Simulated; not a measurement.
# CuO2Ca2Br2, a composed functional: a self-consistent calculation at fixed positions

Program: an electronic-structure code (development build), plane waves with its own PAW datasets. The cell is strained, with displaced atoms. It was generated, and needn't be a real material.

## Input

Lengths are in Å, energies in eV and positions fractional. Keys for the starting density, mixing and convergence are left out.

```yaml
crystal:
  lattice:
    - [-0.01256, 3.809485, 0.071829]
    - [3.893985, -0.01256, -0.005889]
    - [1.953831, 1.738455, -8.412136]
  atoms:
    - { symbol: Cu, position: [0.023589, 0.978275, 0.018217] }
    - { symbol: O, position: [0.451302, 0.053885, 0.99484] }
    - { symbol: O, position: [0.98642, 0.527437, 0.997308] }
    - { symbol: Ca, position: [0.381328, 0.417075, 0.201001] }
    - { symbol: Ca, position: [0.553209, 0.615618, 0.827325] }
    - { symbol: Br, position: [0.118332, 0.176265, 0.684873] }
    - { symbol: Br, position: [0.842813, 0.762705, 0.337791] }
kpoints:
  mp_grid: { grid: [3, 3, 1], shift: [0, 0, 0] }
magnetization:
  spin_polarized: false
scf:
  occupations: { method: fermi_dirac }
hamiltonian:
  pseudopotentials: { kind: paw }
  xc: { exchange: pbe, correlation: pbe, exx: { coeff: 0.442 } }
basis:
  ecutwfc: 420
```

## Result

The hybrid ran on the mesh above. Its free energy and density were then corrected to a 5×5×2 mesh, by adding the change that a PBE run showed between the two meshes.

- Free energy: -16975.0358 eV per cell, -2425.0051 eV per atom (its zero depends on the PAW datasets)
- Valence electrons: 65
- k-points at the start of the run: 5
- Spin: not polarised

Electrons near each atom are the smooth valence density's integral over a sphere (radii in Å: Cu 1.40, O 0.95, Ca 1.40, Br 1.40). The spheres may overlap, only waves up to 11 Å⁻¹ are summed, and the values aren't ionic charges.

| Atom | Electrons |
|---|---|
| Cu 1 | 20.03 |
| O 2 | 5.88 |
| O 3 | 5.76 |
| Ca 4 | 8.42 |
| Ca 5 | 8.51 |
| Br 6 | 6.21 |
| Br 7 | 6.23 |

Long-wave Fourier components of the smooth valence density, as its integral over the cell times exp(-iG·r), in electrons:

| h k l | d, Å | Re | Im |
|---|---|---|---|
| 0 0 1 | 8.441 | 31.0 | -1.91 |
| 0 0 2 | 4.220 | 11.8 | -0.74 |
| 0 1 1 | 3.797 | 10.6 | 2.51 |
| 0 1 0 | 3.792 | 6.92 | 2.86 |
| 1 0 0 | 3.745 | 10.0 | -5.12 |
| 1 0 1 | 3.684 | 7.98 | -6.33 |
| 1 0 -1 | 3.210 | 10.4 | -2.16 |
| 0 1 2 | 3.206 | 10.2 | -2.91 |
| 0 1 -1 | 3.198 | 10.6 | 1.18 |
| 1 0 2 | 3.099 | 10.4 | -6.44 |
| 0 0 3 | 2.813 | 17.2 | -2.53 |
| 1 -1 0 | 2.731 | 19.8 | -4.79 |
| 1 1 1 | 2.714 | 19.9 | -0.18 |
| 1 -1 -1 | 2.621 | 10.1 | -3.94 |

This state isn't known to be the ground state.
